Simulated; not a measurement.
# Si4Ir4Pr2, PBE: a self-consistent calculation at fixed positions

Program: an electronic-structure code (development build), plane waves with its own PAW datasets. The cell is a known structure type with other elements put in, at an estimated volume. It was generated, and needn't be a real material.

## Input

Lengths are in Å, energies in eV and positions fractional. Keys for the starting density, mixing and convergence are left out.

```yaml
crystal:
  lattice:
    - [2.02752708, 6.08258223, -5.02009453]
    - [4.05505515, 0.0, 0.0]
    - [-2.02752708, 2.02752807, 5.02009453]
  atoms:
    - { symbol: Si, position: [0.3125, 0.375, 0.0625] }
    - { symbol: Si, position: [0.8125, 0.375, 0.5625] }
    - { symbol: Si, position: [0.1875, 0.625, 0.4375] }
    - { symbol: Si, position: [0.6875, 0.625, 0.9375] }
    - { symbol: Ir, position: [0.125, 0.25, 0.625] }
    - { symbol: Ir, position: [0.625, 0.25, 0.125] }
    - { symbol: Ir, position: [0.375, 0.75, 0.875] }
    - { symbol: Ir, position: [0.875, 0.75, 0.375] }
    - { symbol: Pr, position: [0.0, 0.0, 0.0] }
    - { symbol: Pr, position: [0.5, 0.0, 0.5] }
kpoints:
  mp_grid: { grid: [3, 5, 4], shift: [0.0, 0.0, 0.0] }
magnetization:
  spin_polarized: true
scf:
  occupations: { method: fermi_dirac }
hamiltonian:
  pseudopotentials: { kind: paw }
  xc: pbe
basis:
  ecutwfc: 420
```

## Result

- Free energy: -64163.9318 eV per cell, -6416.3932 eV per atom (its zero depends on the PAW datasets)
- Energy extrapolated to zero smearing: -64163.7542 eV per cell
- Valence electrons: 110
- k-points at the start of the run: 31
- Spin: collinear
- Total spin moment of the cell: about 4.1 μB

Electrons near each atom are the smooth valence density's integral over a sphere (radii in Å: Si 1.40, Ir 1.40, Pr 1.40). The spheres may overlap, only waves up to 11 Å⁻¹ are summed, and the values aren't ionic charges. The spin moments are the program's own, from other spheres that don't overlap.

| Atom | Electrons | Spin moment, μB |
|---|---|---|
| Si 1 | 4.11 | 0.00 |
| Si 2 | 4.11 | 0.00 |
| Si 3 | 4.11 | 0.00 |
| Si 4 | 4.11 | 0.00 |
| Ir 5 | 16.33 | -0.02 |
| Ir 6 | 16.33 | -0.02 |
| Ir 7 | 16.33 | -0.02 |
| Ir 8 | 16.33 | -0.02 |
| Pr 9 | 10.51 | 1.98 |
| Pr 10 | 10.51 | 1.98 |

Long-wave Fourier components of the smooth valence density, as its integral over the cell times exp(-iG·r), in electrons:

| h k l | d, Å | Re | Im |
|---|---|---|---|
| 1 0 -1 | 5.020 | -36.9 | 0.00 |
| 1 0 1 | 3.760 | 9.72 | 0.00 |
| 0 1 0 | 3.760 | 9.72 | 0.00 |
| 1 1 -1 | 3.760 | 9.72 | 0.00 |
| 2 0 0 | 3.760 | 9.72 | 0.00 |
| 2 1 0 | 2.867 | -23.9 | 0.00 |
| 1 -1 1 | 2.867 | -23.9 | 0.00 |
| 0 0 2 | 2.581 | 10.6 | 0.00 |
| 1 -1 -1 | 2.581 | 10.6 | 0.00 |
| 2 1 -2 | 2.581 | 10.6 | 0.00 |
| 3 0 -1 | 2.581 | 10.6 | 0.00 |
| 2 0 -2 | 2.510 | 38.1 | 0.00 |
| 0 1 -2 | 2.490 | 40.1 | 0.00 |
| 1 1 1 | 2.490 | 40.2 | 0.00 |

This state isn't known to be the ground state. An open f shell has many self-consistent states, and a run often ends in a higher one.
